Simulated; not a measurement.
# Cs2Cl6Ru, PBE: a self-consistent calculation at fixed positions

Program: an electronic-structure code (development build), plane waves with its own PAW datasets. The cell is a known structure type with other elements put in, then strained and with its atoms displaced. It was generated, and needn't be a real material.

## Input

Lengths are in Å, energies in eV and positions fractional. Keys for the starting density, mixing and convergence are left out.

```yaml
crystal:
  lattice:
    - [0.020084, 5.101648, 5.178926]
    - [5.361619, -0.072929, 5.27194]
    - [5.238959, 5.072002, 0.049731]
  atoms:
    - { symbol: Cs, position: [0.252904, 0.246102, 0.253395] }
    - { symbol: Cs, position: [0.766786, 0.757366, 0.725152] }
    - { symbol: Cl, position: [0.745322, 0.25156, 0.234454] }
    - { symbol: Cl, position: [0.232504, 0.778044, 0.24766] }
    - { symbol: Cl, position: [0.245349, 0.747453, 0.759088] }
    - { symbol: Cl, position: [0.746763, 0.241753, 0.782303] }
    - { symbol: Cl, position: [0.244904, 0.231961, 0.751384] }
    - { symbol: Cl, position: [0.747628, 0.778079, 0.2425] }
    - { symbol: Ru, position: [0.011969, 0.991886, 0.992435] }
kpoints:
  mp_grid: { grid: [3, 3, 3], shift: [0.0, 0.0, 0.5] }
magnetization:
  spin_polarized: false
scf:
  occupations: { method: fermi_dirac }
  lower_state_search: "off"
hamiltonian:
  pseudopotentials: { kind: paw }
  xc: pbe
basis:
  ecutwfc: 420
```

## Result

- Free energy: -23707.6047 eV per cell, -2634.1783 eV per atom (its zero depends on the PAW datasets)
- Energy extrapolated to zero smearing: -23707.4285 eV per cell
- Valence electrons: 76
- k-points at the start of the run: 14
- Spin: not polarised

Electrons near each atom are the smooth valence density's integral over a sphere (radii in Å: Cs 1.40, Cl 1.28, Ru 1.40). The spheres may overlap, only waves up to 11 Å⁻¹ are summed, and the values aren't ionic charges.

| Atom | Electrons |
|---|---|
| Cs 1 | 6.69 |
| Cs 2 | 6.69 |
| Cl 3 | 6.12 |
| Cl 4 | 6.15 |
| Cl 5 | 6.13 |
| Cl 6 | 6.14 |
| Cl 7 | 6.14 |
| Cl 8 | 6.14 |
| Ru 9 | 14.66 |

Long-wave Fourier components of the smooth valence density, as its integral over the cell times exp(-iG·r), in electrons:

| h k l | d, Å | Re | Im |
|---|---|---|---|
| 0 1 0 | 6.118 | 17.2 | 0.51 |
| 1 1 1 | 6.005 | 16.6 | 0.31 |
| 1 0 0 | 5.976 | 14.9 | -0.96 |
| 0 0 1 | 5.932 | 15.0 | 0.43 |
| 0 1 1 | 5.288 | 12.1 | -1.53 |
| 1 1 0 | 5.199 | 12.5 | 1.03 |
| 1 0 1 | 5.122 | 12.4 | 0.92 |
| 1 2 1 | 3.759 | 10.9 | -1.00 |
| 1 -1 0 | 3.716 | 10.6 | -2.73 |
| 0 1 -1 | 3.663 | 10.7 | -0.59 |
| 1 0 -1 | 3.658 | 10.1 | -1.16 |
| 1 1 2 | 3.644 | 10.6 | 2.53 |
| 2 1 1 | 3.634 | 10.4 | -0.49 |
| 0 2 1 | 3.219 | 12.5 | 1.21 |

This state isn't known to be the ground state.
